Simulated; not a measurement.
# S2Cr2, PBE: a self-consistent calculation at fixed positions

Program: an electronic-structure code (development build), plane waves with its own PAW datasets. The cell is a known structure type with other elements put in, then strained and with its atoms displaced. It was generated, and needn't be a real material.

## Input

Lengths are in Å, energies in eV and positions fractional. Keys for the starting density, mixing and convergence are left out.

```yaml
crystal:
  lattice:
    - [1.726347, 2.984188, 0.009768]
    - [-1.721092, 2.981154, 0.008006]
    - [0.002865, 0.016679, 5.60566]
  atoms:
    - { symbol: S, position: [0.308691, 0.34008, 0.269652] }
    - { symbol: S, position: [0.654448, 0.654486, 0.762481] }
    - { symbol: Cr, position: [0.996309, 0.994464, 0.995905] }
    - { symbol: Cr, position: [0.01947, 0.000995, 0.51401] }
kpoints:
  mp_grid: { grid: [6, 6, 3], shift: [0.5, 0.5, 0.5] }
magnetization:
  spin_polarized: false
scf:
  occupations: { method: fermi_dirac, width: 0.0656 }
  lower_state_search: "off"
hamiltonian:
  pseudopotentials: { kind: paw }
  xc: pbe
basis:
  ecutwfc: 420
```

## Result

- Free energy: -8560.5273 eV per cell, -2140.1318 eV per atom (its zero depends on the PAW datasets)
- Energy extrapolated to zero smearing: -8560.4690 eV per cell
- Valence electrons: 40
- k-points at the start of the run: 54
- Spin: not polarised

Electrons near each atom are the smooth valence density's integral over a sphere (radii in Å: S 1.32, Cr 1.40). The spheres may overlap, only waves up to 11 Å⁻¹ are summed, and the values aren't ionic charges.

| Atom | Electrons |
|---|---|
| S 1 | 5.54 |
| S 2 | 5.63 |
| Cr 3 | 13.52 |
| Cr 4 | 13.60 |

Long-wave Fourier components of the smooth valence density, as the integral over the cell of the density times exp(-iG·r), in electrons:

| h k l | d, Å | Re | Im |
|---|---|---|---|
| 0 0 1 | 5.606 | -0.17 | 1.42 |
| 1 0 0 | 2.987 | 16.3 | -1.23 |
| 1 1 0 | 2.983 | 16.1 | -1.02 |
| 0 1 0 | 2.983 | 15.9 | 0.22 |
| 0 0 2 | 2.803 | 13.2 | -0.13 |
| 1 0 1 | 2.640 | -3.33 | 2.20 |
| 1 1 1 | 2.640 | 3.73 | 2.73 |
| 0 1 1 | 2.635 | -3.24 | 1.64 |
| 1 0 -1 | 2.632 | 3.48 | 1.05 |
| 0 1 -1 | 2.631 | 3.36 | -0.24 |
| 1 1 -1 | 2.627 | -3.33 | -0.20 |
| 1 1 2 | 2.049 | 14.0 | -1.36 |
| 1 0 2 | 2.048 | 14.1 | -1.55 |
| 0 1 2 | 2.045 | 14.4 | -0.82 |

This state isn't known to be the ground state. Spin polarisation was switched off, and a magnetic state may lie much lower.
